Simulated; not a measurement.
# O8W2Co2, PBE: a self-consistent calculation at fixed positions

Program: an electronic-structure code (development build), plane waves with its own PAW datasets. The cell is a slab in vacuum. It was generated, and needn't be a real material.

## Input

Lengths are in Å, energies in eV and positions fractional. Keys for the starting density, mixing and convergence are left out.

```yaml
crystal:
  lattice:
    - [4.709107, 0.0, 0.0]
    - [0.005031, -5.014316, 0.0]
    - [0.0, 0.0, 21.408025]
  atoms:
    - { symbol: O, position: [0.253719, 0.398935, 0.60028317] }
    - { symbol: O, position: [0.73679, 0.109058, 0.60295263] }
    - { symbol: O, position: [0.749314, 0.609232, 0.3971706] }
    - { symbol: O, position: [0.247677, 0.905025, 0.39704737] }
    - { symbol: W, position: [0.005853, 0.253049, 0.54622153], spin: 1.0 }
    - { symbol: W, position: [0.98883, 0.755574, 0.4536098], spin: -1.0 }
    - { symbol: O, position: [0.212882, 0.938112, 0.53115901] }
    - { symbol: O, position: [0.801076, 0.574382, 0.52623291] }
    - { symbol: O, position: [0.783866, 0.074857, 0.46937319] }
    - { symbol: O, position: [0.22462, 0.441774, 0.4665081] }
    - { symbol: Co, position: [0.502947, 0.246286, 0.40888358], spin: 3.0 }
    - { symbol: Co, position: [0.513366, 0.754964, 0.58588917], spin: -3.0 }
kpoints:
  mp_grid: { grid: [4, 4, 1], shift: [0.0, 0.5, 0.0] }
magnetization:
  spin_polarized: true
scf:
  occupations: { method: methfessel_paxton, width: 0.0148 }
hamiltonian:
  pseudopotentials: { kind: paw }
  xc: pbe
efield:
  axis: 3
  dipole_correction: true
  amplitude: -0.043
basis:
  ecutwfc: 420
```

## Result

- Free energy: -35559.3388 eV per cell, -2963.2782 eV per atom (its zero depends on the PAW datasets)
- Energy extrapolated to zero smearing: -35559.3388 eV per cell
- Valence electrons: 110
- k-points at the start of the run: 8
- Spin: collinear
- Total spin moment of the cell: about 0.0 μB

Electrons near each atom are the smooth valence density's integral over a sphere (radii in Å: O 0.95, W 1.40, Co 1.39). The spheres may overlap, only waves up to 11 Å⁻¹ are summed, and the values aren't ionic charges. The spin moments are the program's own, from other spheres that don't overlap.

| Atom | Electrons | Spin moment, μB |
|---|---|---|
| O 1 | 5.69 | -0.04 |
| O 2 | 5.63 | -0.06 |
| O 3 | 5.68 | 0.05 |
| O 4 | 5.64 | 0.06 |
| W 5 | 13.35 | -0.01 |
| W 6 | 13.45 | 0.01 |
| O 7 | 5.78 | -0.05 |
| O 8 | 5.82 | -0.04 |
| O 9 | 5.79 | 0.04 |
| O 10 | 5.74 | 0.05 |
| Co 11 | 16.06 | 2.43 |
| Co 12 | 16.04 | -2.44 |

Long-wave Fourier components of the smooth valence density, as its integral over the cell times exp(-iG·r), in electrons:

| h k l | d, Å | Re | Im |
|---|---|---|---|
| 0 0 1 | 21.408 | -97.5 | -0.81 |
| 0 0 2 | 10.704 | 64.8 | 1.04 |
| 0 0 3 | 7.136 | -23.7 | -0.44 |
| 0 0 4 | 5.352 | -12.3 | -0.73 |
| 0 1 0 | 5.014 | 1.08 | -0.08 |
| 0 1 1 | 4.882 | -3.98 | -0.20 |
| 0 1 -1 | 4.882 | 2.27 | -0.19 |
| 1 0 0 | 4.709 | -4.33 | 1.59 |
| 1 0 1 | 4.599 | 0.77 | -1.20 |
| 1 0 -1 | 4.599 | 1.16 | -1.52 |
| 0 1 2 | 4.541 | 5.80 | 0.82 |
| 0 1 -2 | 4.541 | -5.23 | 0.85 |
| 1 0 2 | 4.310 | 7.94 | 0.68 |
| 1 0 -2 | 4.310 | 7.57 | 0.86 |

This state isn't known to be the ground state.
